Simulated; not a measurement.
# SrGa3, a composed functional: a self-consistent calculation at fixed positions

Program: an electronic-structure code (development build), plane waves with its own PAW datasets. The cell is a known structure type with other elements put in, at an estimated volume. It was generated, and needn't be a real material.

## Input

Lengths are in Å, energies in eV and positions fractional. Keys for the starting density, mixing and convergence are left out.

```yaml
crystal:
  lattice:
    - [4.379929, 0.0, 0.0]
    - [0.0, 4.379929, 0.0]
    - [0.0, 0.0, 4.379929]
  atoms:
    - { symbol: Sr, position: [0.0, 0.0, 0.0] }
    - { symbol: Ga, position: [0.0, 0.5, 0.5] }
    - { symbol: Ga, position: [0.5, 0.0, 0.5] }
    - { symbol: Ga, position: [0.5, 0.5, 0.0] }
kpoints:
  mp_grid: { grid: [4, 4, 4], shift: [0.5, 0.5, 0.5] }
magnetization:
  spin_polarized: false
scf:
  occupations: { method: fermi_dirac }
  lower_state_search: "off"
hamiltonian:
  pseudopotentials: { kind: paw }
  xc: { exchange: { slater: 0.3, rpbe: 0.7 }, correlation: pbe }
basis:
  ecutwfc: 420
```

## Result

- Free energy: -14768.1659 eV per cell, -3692.0415 eV per atom (its zero depends on the PAW datasets)
- Energy extrapolated to zero smearing: -14768.1195 eV per cell
- Valence electrons: 49
- k-points at the start of the run: 4
- Spin: not polarised

Electrons near each atom are the smooth valence density's integral over a sphere (radii in Å: Sr 1.40, Ga 1.40). The spheres may overlap, only waves up to 11 Å⁻¹ are summed, and the values aren't ionic charges.

| Atom | Electrons |
|---|---|
| Sr 1 | 8.24 |
| Ga 2 | 11.81 |
| Ga 3 | 11.81 |
| Ga 4 | 11.81 |

Long-wave Fourier components of the smooth valence density, as its integral over the cell times exp(-iG·r), in electrons:

| h k l | d, Å | Re | Im |
|---|---|---|---|
| 0 0 1 | 4.380 | -4.02 | 0.00 |
| 0 1 0 | 4.380 | -4.02 | 0.00 |
| 1 0 0 | 4.380 | -4.02 | 0.00 |
| 0 1 1 | 3.097 | -4.43 | 0.00 |
| 0 1 -1 | 3.097 | -4.43 | 0.00 |
| 1 0 1 | 3.097 | -4.43 | 0.00 |
| 1 0 -1 | 3.097 | -4.43 | 0.00 |
| 1 1 0 | 3.097 | -4.43 | 0.00 |
| 1 -1 0 | 3.097 | -4.43 | 0.00 |
| 1 1 1 | 2.529 | 28.1 | 0.00 |
| 1 1 -1 | 2.529 | 28.1 | 0.00 |
| 1 -1 1 | 2.529 | 28.1 | 0.00 |
| 1 -1 -1 | 2.529 | 28.1 | 0.00 |
| 0 0 2 | 2.190 | 25.0 | 0.00 |

This state isn't known to be the ground state.
